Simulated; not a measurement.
# O4Te2Gd3Sm, a composed functional: a self-consistent calculation at fixed positions

Program: an electronic-structure code (development build), plane waves with its own PAW datasets. The cell is a crystal's, with a point defect. It was generated, and needn't be a real material.

## Input

Lengths are in Å, energies in eV and positions fractional. Keys for the starting density, mixing and convergence are left out.

```yaml
crystal:
  lattice:
    - [-1.929731, 1.959594, 6.267437]
    - [3.996023, 0.016428, 0.03798]
    - [0.032857, 7.888244, -0.005378]
  atoms:
    - { symbol: O, position: [0.501173, 0.762589, 0.857663] }
    - { symbol: O, position: [0.475405, 0.767474, 0.36376] }
    - { symbol: O, position: [0.544309, 0.295901, 0.620201] }
    - { symbol: O, position: [0.519897, 0.265383, 0.103481] }
    - { symbol: Te, position: [0.008161, 0.976265, 0.003869] }
    - { symbol: Te, position: [0.989366, 0.018258, 0.505193] }
    - { symbol: Gd, position: [0.675553, 0.377658, 0.333824] }
    - { symbol: Gd, position: [0.687674, 0.363511, 0.820602] }
    - { symbol: Sm, position: [0.30638, 0.674544, 0.15693] }
    - { symbol: Gd, position: [0.32478, 0.647103, 0.67413] }
kpoints:
  mp_grid: { grid: [3, 5, 3], shift: [0.0, 0.0, 0.5] }
magnetization:
  spin_polarized: false
scf:
  occupations: { method: fermi_dirac, width: 0.0122 }
  lower_state_search: "off"
hamiltonian:
  pseudopotentials: { kind: paw }
  xc:
    exchange: { pbe: { weight: 1.0, kappa: 0.625, mu: 0.1383 } }
    correlation: pbesol
basis:
  ecutwfc: 420
```

## Result

- Free energy: -51956.1185 eV per cell, -5195.6118 eV per atom (its zero depends on the PAW datasets)
- Energy extrapolated to zero smearing: -51956.0685 eV per cell
- Valence electrons: 126
- k-points at the start of the run: 23
- Spin: not polarised

Electrons near each atom are the smooth valence density's integral over a sphere (radii in Å: O 0.95, Te 1.40, Gd 1.40, Sm 1.40). The spheres may overlap, only waves up to 11 Å⁻¹ are summed, and the values aren't ionic charges.

| Atom | Electrons |
|---|---|
| O 1 | 5.69 |
| O 2 | 5.64 |
| O 3 | 5.72 |
| O 4 | 5.64 |
| Te 5 | 14.17 |
| Te 6 | 14.14 |
| Gd 7 | 15.93 |
| Gd 8 | 16.10 |
| Sm 9 | 13.74 |
| Gd 10 | 15.97 |

Long-wave Fourier components of the smooth valence density, as its integral over the cell times exp(-iG·r), in electrons:

| h k l | d, Å | Re | Im |
|---|---|---|---|
| 0 0 1 | 7.530 | -0.56 | 3.90 |
| 1 0 0 | 6.287 | -19.2 | 3.36 |
| 1 0 1 | 5.740 | 0.57 | -4.96 |
| 1 0 -1 | 4.244 | 1.53 | -0.66 |
| 0 1 0 | 3.829 | -8.09 | 1.82 |
| 1 -1 0 | 3.787 | -1.49 | -4.52 |
| 0 0 2 | 3.765 | -2.92 | -0.59 |
| 1 0 2 | 3.762 | -0.80 | -4.09 |
| 0 1 1 | 3.549 | 2.40 | 0.14 |
| 1 -1 1 | 3.509 | -4.97 | -4.08 |
| 0 1 -1 | 3.292 | 2.08 | 5.68 |
| 1 -1 -1 | 3.270 | 2.14 | -4.04 |
| 2 0 1 | 3.268 | -1.77 | -3.26 |
| 2 0 0 | 3.143 | 9.34 | -3.80 |

This state isn't known to be the ground state.
